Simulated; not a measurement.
# Cu2F4, PBE +U: a self-consistent calculation at fixed positions

Program: an electronic-structure code (development build), plane waves with its own PAW datasets. The cell is a known structure type with other elements put in, at an estimated volume. It was generated, and needn't be a real material.

## Input

Lengths are in Å, energies in eV and positions fractional. Keys for the starting density, mixing and convergence are left out.

```yaml
crystal:
  lattice:
    - [4.67477749, 0.0, 0.0]
    - [0.0, 4.67477749, 0.0]
    - [0.0, 0.0, 3.07297282]
  atoms:
    - { symbol: Cu, position: [0.0, 0.0, 0.0], spin: 1.0 }
    - { symbol: Cu, position: [0.5, 0.5, 0.5], spin: -1.0 }
    - { symbol: F, position: [0.304, 0.304, 0.0] }
    - { symbol: F, position: [0.696, 0.696, 0.0] }
    - { symbol: F, position: [0.804, 0.196, 0.5] }
    - { symbol: F, position: [0.196, 0.804, 0.5] }
kpoints:
  mp_grid: { grid: [4, 4, 6], shift: [0.5, 0.5, 0.5] }
magnetization:
  spin_polarized: true
scf:
  occupations: { method: fermi_dirac, width: 0.0152 }
hamiltonian:
  pseudopotentials: { kind: paw }
  xc: pbe
  hubbard:
    projectors: all-electron-ortho-atomic
    sites: [{ species: Cu, l: d, u_eff: 5.06 }]
basis:
  ecutwfc: 420
```

## Result

- Free energy: -16479.8129 eV per cell, -2746.6355 eV per atom (its zero depends on the PAW datasets)
- Energy extrapolated to zero smearing: -16479.8129 eV per cell
- Valence electrons: 66
- k-points at the start of the run: 18
- Spin: collinear
- Total spin moment of the cell: about 0.0 μB

Electrons near each atom are the smooth valence density's integral over a sphere (radii in Å: Cu 1.40, F 0.96). The spheres may overlap, only waves up to 11 Å⁻¹ are summed, and the values aren't ionic charges. The spin moments are the program's own, from other spheres that don't overlap.

| Atom | Electrons | Spin moment, μB |
|---|---|---|
| Cu 1 | 18.67 | 0.80 |
| Cu 2 | 18.67 | -0.80 |
| F 3 | 6.73 | 0.03 |
| F 4 | 6.73 | 0.03 |
| F 5 | 6.73 | -0.03 |
| F 6 | 6.73 | -0.03 |

Long-wave Fourier components of the smooth valence density, as its integral over the cell times exp(-iG·r), in electrons:

| h k l | d, Å | Re | Im |
|---|---|---|---|
| 1 1 0 | 3.306 | 32.3 | 0.00 |
| 1 -1 0 | 3.306 | 32.3 | 0.00 |
| 0 1 1 | 2.568 | 20.0 | 0.00 |
| 0 1 -1 | 2.568 | 20.0 | 0.00 |
| 1 0 1 | 2.568 | 20.0 | 0.00 |
| 1 0 -1 | 2.568 | 20.0 | 0.00 |
| 0 2 0 | 2.337 | 11.0 | 0.00 |
| 2 0 0 | 2.337 | 11.0 | 0.00 |
| 1 1 1 | 2.251 | -15.9 | 0.00 |
| 1 1 -1 | 2.251 | -15.9 | 0.00 |
| 1 -1 1 | 2.251 | 15.9 | 0.00 |
| 1 -1 -1 | 2.251 | 15.9 | 0.00 |
| 1 2 0 | 2.091 | 10.0 | 0.00 |
| 1 -2 0 | 2.091 | -10.0 | 0.00 |

This state isn't known to be the ground state.
